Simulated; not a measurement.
# Rb2, PBE: a self-consistent calculation at fixed positions

Program: an electronic-structure code (development build), plane waves with its own PAW datasets. The system is an isolated atom, molecule or cluster in a periodic box.

## Input

Lengths are in Å, energies in eV and positions fractional. Keys for the starting density, mixing and convergence are left out.

```yaml
crystal:
  lattice:
    - [8.099374, 0.0, 0.0]
    - [0.0, 12.205321, 0.0]
    - [0.0, 0.0, 9.5661]
  atoms:
    - { symbol: Rb, position: [0.497995, 0.104659, 0.999106] }
    - { symbol: Rb, position: [0.441337, 0.335011, 0.690539] }
kpoints:
  mp_grid: { grid: [1, 1, 1], shift: [0.0, 0.0, 0.0] }
magnetization:
  spin_polarized: false
scf:
  occupations: { method: fermi_dirac }
  lower_state_search: "off"
hamiltonian:
  pseudopotentials: { kind: paw }
  xc: pbe
basis:
  ecutwfc: 420
```

## Result

- Free energy: -6534.1391 eV per cell, -3267.0695 eV per atom (its zero depends on the PAW datasets)
- Energy extrapolated to zero smearing: -6534.1363 eV per cell
- Valence electrons: 18
- k-points at the start of the run: 1
- Spin: not polarised

Electrons near each atom are the smooth valence density's integral over a sphere (radii in Å: Rb 1.40). The spheres may overlap, only waves up to 11 Å⁻¹ are summed, and the values aren't ionic charges.

| Atom | Electrons |
|---|---|
| Rb 1 | 7.42 |
| Rb 2 | 7.42 |

Long-wave Fourier components of the smooth valence density, as its integral over the cell times exp(-iG·r), in electrons:

| h k l | d, Å | Re | Im |
|---|---|---|---|
| 0 1 0 | 12.205 | 2.39 | -12.5 |
| 0 0 1 | 9.566 | 5.13 | 7.56 |
| 1 0 0 | 8.099 | -14.8 | -2.86 |
| 0 1 1 | 7.529 | 13.4 | -5.77 |
| 0 1 -1 | 7.529 | 1.09 | 1.09 |
| 1 1 0 | 6.749 | -4.62 | 11.6 |
| 1 -1 0 | 6.749 | 0.01 | -9.10 |
| 1 0 1 | 6.181 | -2.30 | -5.36 |
| 1 0 -1 | 6.181 | -7.00 | 6.99 |
| 0 2 0 | 6.103 | -1.80 | -0.72 |
| 1 1 1 | 5.514 | -12.0 | 2.62 |
| 1 1 -1 | 5.514 | 0.46 | 0.68 |
| 1 -1 1 | 5.514 | -3.18 | 2.15 |
| 1 -1 -1 | 5.514 | -11.1 | -7.52 |

This state isn't known to be the ground state.
